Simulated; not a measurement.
# Mn2Tl6Cs2, PBE: a self-consistent calculation at fixed positions

Program: an electronic-structure code (development build), plane waves with its own PAW datasets. The cell is a known structure type with other elements put in, then strained and with its atoms displaced. It was generated, and needn't be a real material.

## Input

Lengths are in Å, energies in eV and positions fractional. Keys for the starting density, mixing and convergence are left out.

```yaml
crystal:
  lattice:
    - [3.720681, 6.466101, 0.023748]
    - [-3.731677, 6.47245, 0.018002]
    - [0.004917, 0.020627, 6.442248]
  atoms:
    - { symbol: Mn, position: [0.004743, 0.99544, 0.992664] }
    - { symbol: Mn, position: [0.990844, 0.010621, 0.490616] }
    - { symbol: Tl, position: [0.146032, 0.154929, 0.261917] }
    - { symbol: Tl, position: [0.857273, 0.301559, 0.758111] }
    - { symbol: Tl, position: [0.690143, 0.153428, 0.258597] }
    - { symbol: Tl, position: [0.850465, 0.844031, 0.754603] }
    - { symbol: Tl, position: [0.157408, 0.689065, 0.248437] }
    - { symbol: Tl, position: [0.315713, 0.835644, 0.748908] }
    - { symbol: Cs, position: [0.340647, 0.332192, 0.752956] }
    - { symbol: Cs, position: [0.674289, 0.662783, 0.256202] }
kpoints:
  mp_grid: { grid: [3, 3, 3], shift: [0.0, 0.0, 0.0] }
magnetization:
  spin_polarized: false
scf:
  occupations: { method: fermi_dirac }
  lower_state_search: "off"
hamiltonian:
  pseudopotentials: { kind: paw }
  xc: pbe
basis:
  ecutwfc: 420
```

## Result

- Free energy: -87798.7688 eV per cell, -8779.8769 eV per atom (its zero depends on the PAW datasets)
- Energy extrapolated to zero smearing: -87798.5930 eV per cell
- Valence electrons: 126
- k-points at the start of the run: 14
- Spin: not polarised

Electrons near each atom are the smooth valence density's integral over a sphere (radii in Å: Mn 1.40, Tl 1.40, Cs 1.40). The spheres may overlap, only waves up to 11 Å⁻¹ are summed, and the values aren't ionic charges.

| Atom | Electrons |
|---|---|
| Mn 1 | 14.76 |
| Mn 2 | 14.81 |
| Tl 3 | 11.41 |
| Tl 4 | 11.41 |
| Tl 5 | 11.39 |
| Tl 6 | 11.38 |
| Tl 7 | 11.37 |
| Tl 8 | 11.36 |
| Cs 9 | 6.71 |
| Cs 10 | 6.71 |

Long-wave Fourier components of the smooth valence density, as its integral over the cell times exp(-iG·r), in electrons:

| h k l | d, Å | Re | Im |
|---|---|---|---|
| 1 1 0 | 6.469 | 38.5 | -0.04 |
| 0 1 0 | 6.463 | 37.4 | -0.41 |
| 1 0 0 | 6.453 | 38.5 | 0.41 |
| 0 0 1 | 6.442 | -0.64 | -0.14 |
| 1 1 1 | 4.580 | 4.69 | 0.45 |
| 1 0 1 | 4.569 | -3.64 | -1.09 |
| 0 1 1 | 4.567 | -5.73 | 1.70 |
| 0 1 -1 | 4.558 | 4.36 | 1.85 |
| 1 1 -1 | 4.550 | -4.32 | 0.76 |
| 1 0 -1 | 4.549 | 4.39 | -0.34 |
| 1 2 0 | 3.736 | 16.2 | -0.35 |
| 2 1 0 | 3.730 | 16.3 | -1.89 |
| 1 -1 0 | 3.726 | 16.0 | 2.47 |
| 1 2 1 | 3.238 | -1.37 | 1.09 |

This state isn't known to be the ground state.
